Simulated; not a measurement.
# CCl3H, r2SCAN: a self-consistent calculation at fixed positions

Program: an electronic-structure code (development build), plane waves with its own PAW datasets. The system is an isolated atom, molecule or cluster in a periodic box.

## Input

Lengths are in Å, energies in eV and positions fractional. Keys for the starting density, mixing and convergence are left out.

```yaml
crystal:
  lattice:
    - [11.612851, 0.0, 0.0]
    - [0.0, 12.518564, 0.0]
    - [0.0, 0.0, 12.252767]
  atoms:
    - { symbol: C, position: [0.503668795, 0.514328275, 0.530385152] }
    - { symbol: Cl, position: [0.518380862, 0.386686016, 0.594565347] }
    - { symbol: Cl, position: [0.559377535, 0.506224978, 0.395074321] }
    - { symbol: Cl, position: [0.583155446, 0.613313984, 0.604925679] }
    - { symbol: H, position: [0.416844554, 0.536277451, 0.527326616] }
kpoints:
  mp_grid: { grid: [1, 1, 1], shift: [0.0, 0.0, 0.0] }
magnetization:
  spin_polarized: false
scf:
  occupations: { method: fixed }
  lower_state_search: "off"
hamiltonian:
  pseudopotentials: { kind: paw }
  xc: r2scan
basis:
  ecutwfc: 500
```

## Result

- Free energy: -3519.3696 eV per cell, -703.8739 eV per atom (its zero depends on the PAW datasets)
- Valence electrons: 26
- k-points at the start of the run: 1
- Spin: not polarised

Electrons near each atom are the smooth valence density's integral over a sphere (radii in Å: C 1.06, Cl 1.28, H 0.66). The spheres may overlap, only waves up to 11 Å⁻¹ are summed, and the values aren't ionic charges.

| Atom | Electrons |
|---|---|
| C 1 | 4.25 |
| Cl 2 | 6.33 |
| Cl 3 | 6.33 |
| Cl 4 | 6.32 |
| H 5 | 0.94 |

Long-wave Fourier components of the smooth valence density, as its integral over the cell times exp(-iG·r), in electrons:

| h k l | d, Å | Re | Im |
|---|---|---|---|
| 0 1 0 | 12.519 | -21.6 | 0.79 |
| 0 0 1 | 12.253 | -20.8 | 4.63 |
| 1 0 0 | 11.613 | -23.3 | 6.23 |
| 0 1 1 | 8.757 | 17.3 | -3.19 |
| 0 1 -1 | 8.757 | 17.6 | 2.10 |
| 1 1 0 | 8.514 | 17.8 | -5.24 |
| 1 -1 0 | 8.514 | 21.0 | -4.82 |
| 1 0 1 | 8.429 | 17.8 | -8.82 |
| 1 0 -1 | 8.429 | 19.6 | -0.57 |
| 1 1 1 | 6.992 | -14.3 | 5.34 |
| 1 1 -1 | 6.992 | -14.7 | 2.40 |
| 1 -1 1 | 6.992 | -16.4 | 6.93 |
| 1 -1 -1 | 6.992 | -17.3 | 0.43 |
| 0 2 0 | 6.259 | 11.7 | -1.39 |

This state isn't known to be the ground state.
